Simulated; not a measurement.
# Mg4O4H4F4, r2SCAN: a self-consistent calculation at fixed positions

Program: an electronic-structure code (development build), plane waves with its own PAW datasets. The cell is a known structure type with other elements put in, then strained and with its atoms displaced. It was generated, and needn't be a real material.

## Input

Lengths are in Å, energies in eV and positions fractional. Keys for the starting density, mixing and convergence are left out.

```yaml
crystal:
  lattice:
    - [10.405111, -0.056214, -0.06112]
    - [-0.017107, 3.205606, 0.010474]
    - [-0.028185, 0.015872, 4.844471]
  atoms:
    - { symbol: Mg, position: [0.137408, 0.780403, 0.542615] }
    - { symbol: Mg, position: [0.350151, 0.248993, 0.031081] }
    - { symbol: Mg, position: [0.640003, 0.75651, 0.976101] }
    - { symbol: Mg, position: [0.865888, 0.252838, 0.477395] }
    - { symbol: O, position: [0.44556, 0.742721, 0.796583] }
    - { symbol: O, position: [0.055232, 0.243099, 0.278544] }
    - { symbol: O, position: [0.950904, 0.757498, 0.713565] }
    - { symbol: O, position: [0.554593, 0.255424, 0.221083] }
    - { symbol: H, position: [0.938933, 0.759259, 0.90186] }
    - { symbol: H, position: [0.561208, 0.27295, 0.385254] }
    - { symbol: H, position: [0.4389, 0.737822, 0.605304] }
    - { symbol: H, position: [0.052638, 0.247626, 0.095816] }
    - { symbol: F, position: [0.204879, 0.256449, 0.774863] }
    - { symbol: F, position: [0.300614, 0.735385, 0.264913] }
    - { symbol: F, position: [0.702177, 0.230821, 0.724597] }
    - { symbol: F, position: [0.794213, 0.744485, 0.228198] }
kpoints:
  mp_grid: { grid: [2, 6, 4], shift: [0.0, 0.0, 0.0] }
magnetization:
  spin_polarized: false
scf:
  occupations: { method: fermi_dirac }
  lower_state_search: "off"
hamiltonian:
  pseudopotentials: { kind: paw }
  xc: r2scan
basis:
  ecutwfc: 500
```

## Result

- Free energy: -13300.2403 eV per cell, -831.2650 eV per atom (its zero depends on the PAW datasets)
- Energy extrapolated to zero smearing: -13300.2403 eV per cell
- Valence electrons: 96
- k-points at the start of the run: 28
- Spin: not polarised

Electrons near each atom are the smooth valence density's integral over a sphere (radii in Å: Mg 1.40, O 0.95, H 0.66, F 0.96). The spheres may overlap, only waves up to 11 Å⁻¹ are summed, and the values aren't ionic charges.

| Atom | Electrons |
|---|---|
| Mg 1 | 9.23 |
| Mg 2 | 9.41 |
| Mg 3 | 9.27 |
| Mg 4 | 9.21 |
| O 5 | 5.93 |
| O 6 | 5.97 |
| O 7 | 5.95 |
| O 8 | 6.06 |
| H 9 | 1.18 |
| H 10 | 1.62 |
| H 11 | 1.16 |
| H 12 | 1.30 |
| F 13 | 6.79 |
| F 14 | 6.77 |
| F 15 | 6.76 |
| F 16 | 6.77 |

Long-wave Fourier components of the smooth valence density, as its integral over the cell times exp(-iG·r), in electrons:

| h k l | d, Å | Re | Im |
|---|---|---|---|
| 1 0 0 | 10.404 | 0.46 | -0.59 |
| 2 0 0 | 5.202 | -8.26 | -0.40 |
| 0 0 1 | 4.844 | 0.83 | 0.29 |
| 1 0 -1 | 4.411 | -22.3 | -2.15 |
| 1 0 1 | 4.372 | -21.2 | 0.06 |
| 2 0 -1 | 3.566 | -6.99 | -0.16 |
| 2 0 1 | 3.525 | 3.64 | -0.05 |
| 3 0 0 | 3.468 | 2.27 | 1.05 |
| 0 1 0 | 3.205 | 1.31 | -0.16 |
| 1 -1 0 | 3.073 | 1.92 | 0.84 |
| 1 1 0 | 3.054 | 0.74 | -0.34 |
| 3 0 -1 | 2.836 | 19.8 | 1.48 |
| 3 0 1 | 2.804 | 20.1 | -0.42 |
| 2 -1 0 | 2.742 | -2.96 | -3.04 |

This state isn't known to be the ground state.
